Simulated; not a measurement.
# P2Ag2Se6, PBE: a self-consistent calculation at fixed positions

Program: an electronic-structure code (development build), plane waves with its own PAW datasets. The cell is a known structure type with other elements put in, at an estimated volume. It was generated, and needn't be a real material.

## Input

Lengths are in Å, energies in eV and positions fractional. Keys for the starting density, mixing and convergence are left out.

```yaml
crystal:
  lattice:
    - [6.422456, 0.0, 0.0]
    - [-3.211228, 5.562011, 0.0]
    - [-3.211228, 1.854004, 6.765876]
  atoms:
    - { symbol: P, position: [0.5569, 0.4431, 0.6707] }
    - { symbol: Ag, position: [0.8313, 0.1687, 0.4939] }
    - { symbol: Ag, position: [0.1658, 0.8342, 0.4974] }
    - { symbol: Se, position: [0.5697, 0.0582, 0.7438] }
    - { symbol: Se, position: [0.9418, 0.7677, 0.7438] }
    - { symbol: Se, position: [0.2323, 0.4303, 0.7438] }
    - { symbol: P, position: [0.4437, 0.5563, 0.3311] }
    - { symbol: Se, position: [0.4115, 0.917, 0.24] }
    - { symbol: Se, position: [0.083, 0.2545, 0.24] }
    - { symbol: Se, position: [0.7455, 0.5885, 0.24] }
kpoints:
  mp_grid: { grid: [4, 4, 3], shift: [0.5, 0.5, 0.5] }
magnetization:
  spin_polarized: false
scf:
  occupations: { method: cold, width: 0.0137 }
  lower_state_search: "off"
hamiltonian:
  pseudopotentials: { kind: paw }
  xc: pbe
basis:
  ecutwfc: 420
```

## Result

- Free energy: -49507.0994 eV per cell, -4950.7099 eV per atom (its zero depends on the PAW datasets)
- Energy extrapolated to zero smearing: -49507.0993 eV per cell
- Valence electrons: 144
- k-points at the start of the run: 24
- Spin: not polarised

Electrons near each atom are the smooth valence density's integral over a sphere (radii in Å: P 1.39, Ag 1.40, Se 1.40). The spheres may overlap, only waves up to 11 Å⁻¹ are summed, and the values aren't ionic charges.

| Atom | Electrons |
|---|---|
| P 1 | 4.65 |
| Ag 2 | 18.02 |
| Ag 3 | 18.11 |
| Se 4 | 14.95 |
| Se 5 | 14.95 |
| Se 6 | 14.95 |
| P 7 | 5.00 |
| Se 8 | 15.04 |
| Se 9 | 15.04 |
| Se 10 | 15.04 |

Long-wave Fourier components of the smooth valence density, as its integral over the cell times exp(-iG·r), in electrons:

| h k l | d, Å | Re | Im |
|---|---|---|---|
| 0 0 1 | 6.766 | -37.4 | -0.92 |
| 1 0 0 | 5.364 | 11.6 | -3.16 |
| 0 1 0 | 5.364 | 11.6 | 3.16 |
| 1 -1 -1 | 5.364 | 11.6 | 3.16 |
| 1 0 -1 | 4.878 | -13.9 | -1.66 |
| 0 1 1 | 4.878 | -13.9 | 1.66 |
| 1 -1 0 | 4.878 | -13.9 | 1.66 |
| 0 1 -1 | 3.749 | -11.1 | -1.39 |
| 1 0 1 | 3.749 | -11.1 | 1.39 |
| 1 -1 -2 | 3.749 | -11.1 | -1.39 |
| 0 0 2 | 3.383 | -44.1 | -5.54 |
| 1 0 -2 | 3.279 | 13.4 | 2.19 |
| 0 1 2 | 3.279 | 13.4 | -2.19 |
| 1 -1 1 | 3.279 | 13.4 | -2.19 |

This state isn't known to be the ground state.
